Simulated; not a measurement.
# Sn2Cd2S8Li4, PBE: a self-consistent calculation at fixed positions

Program: an electronic-structure code (development build), plane waves with its own PAW datasets. The cell is a known structure type with other elements put in, at an estimated volume, with no exact symmetry. It was generated, and needn't be a real material.

## Input

Lengths are in Å, energies in eV and positions fractional. Keys for the starting density, mixing and convergence are left out.

```yaml
crystal:
  lattice:
    - [8.00571031, -0.03659362, -0.01911507]
    - [-0.03205349, 6.88254309, -0.02142657]
    - [-0.01559041, -0.01995181, 6.56667711]
  atoms:
    - { symbol: Sn, position: [0.492507, 0.184852, 0.803893] }
    - { symbol: Sn, position: [0.996336, 0.847368, 0.304837] }
    - { symbol: Cd, position: [0.504154, 0.848724, 0.292713] }
    - { symbol: Cd, position: [0.025879, 0.16508, 0.812082] }
    - { symbol: S, position: [0.500566, 0.198951, 0.172408] }
    - { symbol: S, position: [0.990868, 0.810756, 0.649656] }
    - { symbol: S, position: [0.517936, 0.821643, 0.703025] }
    - { symbol: S, position: [0.003928, 0.142089, 0.189796] }
    - { symbol: S, position: [0.254799, 0.336631, 0.670782] }
    - { symbol: S, position: [0.230374, 0.665582, 0.175598] }
    - { symbol: S, position: [0.724895, 0.362094, 0.687863] }
    - { symbol: S, position: [0.772961, 0.679524, 0.193577] }
    - { symbol: Li, position: [0.261994, 0.32667, 0.283739] }
    - { symbol: Li, position: [0.259048, 0.668142, 0.790743] }
    - { symbol: Li, position: [0.754704, 0.326026, 0.32989] }
    - { symbol: Li, position: [0.735749, 0.668395, 0.784458] }
kpoints:
  mp_grid: { grid: [3, 3, 3], shift: [0.5, 0.0, 0.5] }
magnetization:
  spin_polarized: true
scf:
  occupations: { method: fermi_dirac }
hamiltonian:
  pseudopotentials: { kind: paw }
  xc: pbe
basis:
  ecutwfc: 420
```

## Result

- Free energy: -36604.6992 eV per cell, -2287.7937 eV per atom (its zero depends on the PAW datasets)
- Energy extrapolated to zero smearing: -36604.6992 eV per cell
- Valence electrons: 128
- k-points at the start of the run: 14
- Spin: collinear, with every site's spin moment under 0.01 μB

Electrons near each atom are the smooth valence density's integral over a sphere (radii in Å: Sn 1.40, Cd 1.40, S 1.32, Li 1.40). The spheres may overlap, only waves up to 11 Å⁻¹ are summed, and the values aren't ionic charges.

| Atom | Electrons |
|---|---|
| Sn 1 | 12.36 |
| Sn 2 | 12.78 |
| Cd 3 | 18.67 |
| Cd 4 | 18.73 |
| S 5 | 5.40 |
| S 6 | 5.43 |
| S 7 | 5.31 |
| S 8 | 5.57 |
| S 9 | 5.45 |
| S 10 | 5.35 |
| S 11 | 5.39 |
| S 12 | 5.47 |
| Li 13 | 2.93 |
| Li 14 | 2.81 |
| Li 15 | 2.77 |
| Li 16 | 3.24 |

Long-wave Fourier components of the smooth valence density, as the integral over the cell of the density times exp(-iG·r), in electrons:

| h k l | d, Å | Re | Im |
|---|---|---|---|
| 1 0 0 | 8.005 | -0.30 | -2.07 |
| 0 1 0 | 6.882 | 25.0 | -0.67 |
| 0 0 1 | 6.566 | 0.93 | -0.89 |
| 1 -1 0 | 5.243 | 6.87 | 5.43 |
| 1 1 0 | 5.195 | -2.89 | -7.76 |
| 1 0 -1 | 5.089 | -0.21 | -10.6 |
| 1 0 1 | 5.065 | 5.02 | 5.58 |
| 0 1 -1 | 4.766 | -35.0 | -8.65 |
| 0 1 1 | 4.736 | 36.6 | -18.6 |
| 1 -1 1 | 4.100 | 3.64 | 10.2 |
| 1 -1 -1 | 4.094 | 0.42 | -6.87 |
| 1 1 -1 | 4.090 | -1.47 | -6.26 |
| 1 1 1 | 4.059 | 4.43 | 2.23 |
| 2 0 0 | 4.003 | 41.7 | -5.60 |

This state isn't known to be the ground state.
